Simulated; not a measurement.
# B2, PBE: a self-consistent calculation at fixed positions

Program: an electronic-structure code (development build), plane waves with its own PAW datasets. The system is an isolated atom, molecule or cluster in a periodic box.

## Input

Lengths are in Å, energies in eV and positions fractional. Keys for the starting density, mixing and convergence are left out.

```yaml
crystal:
  lattice:
    - [9.949376, 0.0, 0.0]
    - [0.0, 8.097144, 0.0]
    - [0.0, 0.0, 7.563708]
  atoms:
    - { symbol: B, position: [0.971506, 0.119299, 0.767345] }
    - { symbol: B, position: [0.073894, 0.071878, 0.531401] }
kpoints:
  mp_grid: { grid: [1, 1, 1], shift: [0.0, 0.0, 0.0] }
magnetization:
  spin_polarized: false
scf:
  occupations: { method: fermi_dirac }
  lower_state_search: "off"
hamiltonian:
  pseudopotentials: { kind: paw }
  xc: pbe
basis:
  ecutwfc: 420
```

## Result

- Free energy: -301.4735 eV per cell, -150.7368 eV per atom (its zero depends on the PAW datasets)
- Energy extrapolated to zero smearing: -301.2915 eV per cell
- Valence electrons: 6
- k-points at the start of the run: 1
- Spin: not polarised

Electrons near each atom are the smooth valence density's integral over a sphere (radii in Å: B 1.15). The spheres may overlap, only waves up to 11 Å⁻¹ are summed, and the values aren't ionic charges.

| Atom | Electrons |
|---|---|
| B 1 | 2.00 |
| B 2 | 2.00 |

Long-wave Fourier components of the smooth valence density, as its integral over the cell times exp(-iG·r), in electrons:

| h k l | d, Å | Re | Im |
|---|---|---|---|
| 1 0 0 | 9.949 | 5.12 | -0.74 |
| 0 1 0 | 8.097 | 4.28 | -2.93 |
| 0 0 1 | 7.564 | -2.16 | 2.95 |
| 1 1 0 | 6.280 | 3.49 | -3.21 |
| 1 -1 0 | 6.280 | 3.81 | 1.88 |
| 1 0 1 | 6.021 | -2.01 | 3.78 |
| 1 0 -1 | 6.021 | -1.48 | -1.51 |
| 0 1 1 | 5.527 | -0.09 | 2.70 |
| 0 1 -1 | 5.527 | -3.48 | -1.22 |
| 2 0 0 | 4.975 | 3.20 | -0.94 |
| 1 1 1 | 4.832 | 0.38 | 3.43 |
| 1 1 -1 | 4.832 | -2.37 | -0.47 |
| 1 -1 1 | 4.832 | -3.56 | 1.86 |
| 1 -1 -1 | 4.832 | -0.23 | -1.28 |

This state isn't known to be the ground state.
